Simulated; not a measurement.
# HgO2K2P, a composed functional: a self-consistent calculation at fixed positions

Program: an electronic-structure code (development build), plane waves with its own PAW datasets. The cell is a crystal's, with a point defect. It was generated, and needn't be a real material.

## Input

Lengths are in Å, energies in eV and positions fractional. Keys for the starting density, mixing and convergence are left out.

```yaml
crystal:
  lattice:
    - [-0.023492, 4.126073, -0.088764]
    - [4.239227, -0.023492, -0.008503]
    - [2.123023, 2.209503, -7.192956]
  atoms:
    - { symbol: Hg, position: [0.956409, 0.981938, 0.003926] }
    - { symbol: O, position: [0.092245, 0.134575, 0.741753] }
    - { symbol: O, position: [0.895796, 0.868978, 0.2774] }
    - { symbol: K, position: [0.329237, 0.279541, 0.357362] }
    - { symbol: K, position: [0.593602, 0.613833, 0.660089] }
    - { symbol: P, position: [0.508002, 0.99242, 0.965866] }
kpoints:
  mp_grid: { grid: [5, 5, 3], shift: [0.0, 0.0, 0.5] }
magnetization:
  spin_polarized: false
scf:
  occupations: { method: gaussian, width: 0.2375 }
  lower_state_search: "off"
hamiltonian:
  pseudopotentials: { kind: paw }
  xc: { exchange: rpw86, correlation: pbe }
basis:
  ecutwfc: 420
```

## Result

- Free energy: -18914.8587 eV per cell, -3152.4765 eV per atom (its zero depends on the PAW datasets)
- Energy extrapolated to zero smearing: -18914.8290 eV per cell
- Valence electrons: 55
- k-points at the start of the run: 38
- Spin: not polarised

Electrons near each atom are the smooth valence density's integral over a sphere (radii in Å: Hg 1.40, O 0.95, K 1.40, P 1.39). The spheres may overlap, only waves up to 11 Å⁻¹ are summed, and the values aren't ionic charges.

| Atom | Electrons |
|---|---|
| Hg 1 | 19.66 |
| O 2 | 5.65 |
| O 3 | 5.55 |
| K 4 | 7.83 |
| K 5 | 7.88 |
| P 6 | 5.66 |

Long-wave Fourier components of the smooth valence density, as its integral over the cell times exp(-iG·r), in electrons:

| h k l | d, Å | Re | Im |
|---|---|---|---|
| 0 0 1 | 7.139 | 11.8 | 1.01 |
| 0 1 1 | 4.069 | 19.6 | 0.12 |
| 0 1 0 | 4.059 | 18.9 | -0.28 |
| 1 0 1 | 4.008 | 14.1 | 2.55 |
| 1 0 0 | 3.916 | 11.7 | 2.49 |
| 0 0 2 | 3.570 | 2.72 | 1.93 |
| 1 0 2 | 3.186 | 11.7 | 4.13 |
| 0 1 2 | 3.173 | 17.1 | 5.07 |
| 0 1 -1 | 3.159 | 16.8 | 5.07 |
| 1 0 -1 | 3.051 | 13.7 | 6.62 |
| 1 -1 0 | 2.973 | 28.8 | 1.67 |
| 1 1 1 | 2.939 | 26.5 | 8.41 |
| 1 -1 1 | 2.772 | 0.26 | 2.46 |
| 1 1 2 | 2.751 | -0.06 | 0.12 |

This state isn't known to be the ground state.
